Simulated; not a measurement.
# PbCsCl3, r2SCAN: a self-consistent calculation at fixed positions

Program: an electronic-structure code (development build), plane waves with its own PAW datasets. The cell is a known structure type with other elements put in, then strained and with its atoms displaced. It was generated, and needn't be a real material.

## Input

Lengths are in Å, energies in eV and positions fractional. Keys for the starting density, mixing and convergence are left out.

```yaml
crystal:
  lattice:
    - [5.437175, -0.065289, -0.033073]
    - [-0.065289, 5.372739, -0.051776]
    - [-0.033073, -0.051776, 5.383044]
  atoms:
    - { symbol: Pb, position: [0.515337, 0.462804, 0.499505] }
    - { symbol: Cs, position: [0.018384, 0.001968, 0.988126] }
    - { symbol: Cl, position: [0.026813, 0.508667, 0.503563] }
    - { symbol: Cl, position: [0.505084, 0.978128, 0.548092] }
    - { symbol: Cl, position: [0.491877, 0.507184, 0.029177] }
kpoints:
  mp_grid: { grid: [4, 4, 4], shift: [0.5, 0.5, 0.5] }
magnetization:
  spin_polarized: false
scf:
  occupations: { method: fermi_dirac }
  lower_state_search: "off"
hamiltonian:
  pseudopotentials: { kind: paw }
  xc: r2scan
basis:
  ecutwfc: 500
```

## Result

- Free energy: -20865.7198 eV per cell, -4173.1440 eV per atom (its zero depends on the PAW datasets)
- Energy extrapolated to zero smearing: -20865.7198 eV per cell
- Valence electrons: 44
- k-points at the start of the run: 32
- Spin: not polarised

Electrons near each atom are the smooth valence density's integral over a sphere (radii in Å: Pb 1.40, Cs 1.40, Cl 1.28). The spheres may overlap, only waves up to 11 Å⁻¹ are summed, and the values aren't ionic charges.

| Atom | Electrons |
|---|---|
| Pb 1 | 11.98 |
| Cs 2 | 6.67 |
| Cl 3 | 6.26 |
| Cl 4 | 6.27 |
| Cl 5 | 6.28 |

Long-wave Fourier components of the smooth valence density, as its integral over the cell times exp(-iG·r), in electrons:

| h k l | d, Å | Re | Im |
|---|---|---|---|
| 1 0 0 | 5.436 | -10.8 | -0.72 |
| 0 0 1 | 5.382 | -10.6 | 1.24 |
| 0 1 0 | 5.371 | -10.4 | -1.25 |
| 1 -1 0 | 3.868 | 8.51 | -1.68 |
| 1 0 -1 | 3.849 | 8.81 | -0.91 |
| 0 1 -1 | 3.839 | 9.11 | -1.07 |
| 1 0 1 | 3.801 | 8.64 | -1.09 |
| 1 1 0 | 3.775 | 8.79 | 1.24 |
| 0 1 1 | 3.765 | 8.68 | 3.84 |
| 1 -1 1 | 3.148 | 6.77 | -0.13 |
| 1 -1 -1 | 3.133 | 6.90 | 3.17 |
| 1 1 -1 | 3.123 | 6.25 | -0.24 |
| 1 1 1 | 3.058 | 6.20 | -3.45 |
| 2 0 0 | 2.718 | 17.8 | -2.77 |

This state isn't known to be the ground state.
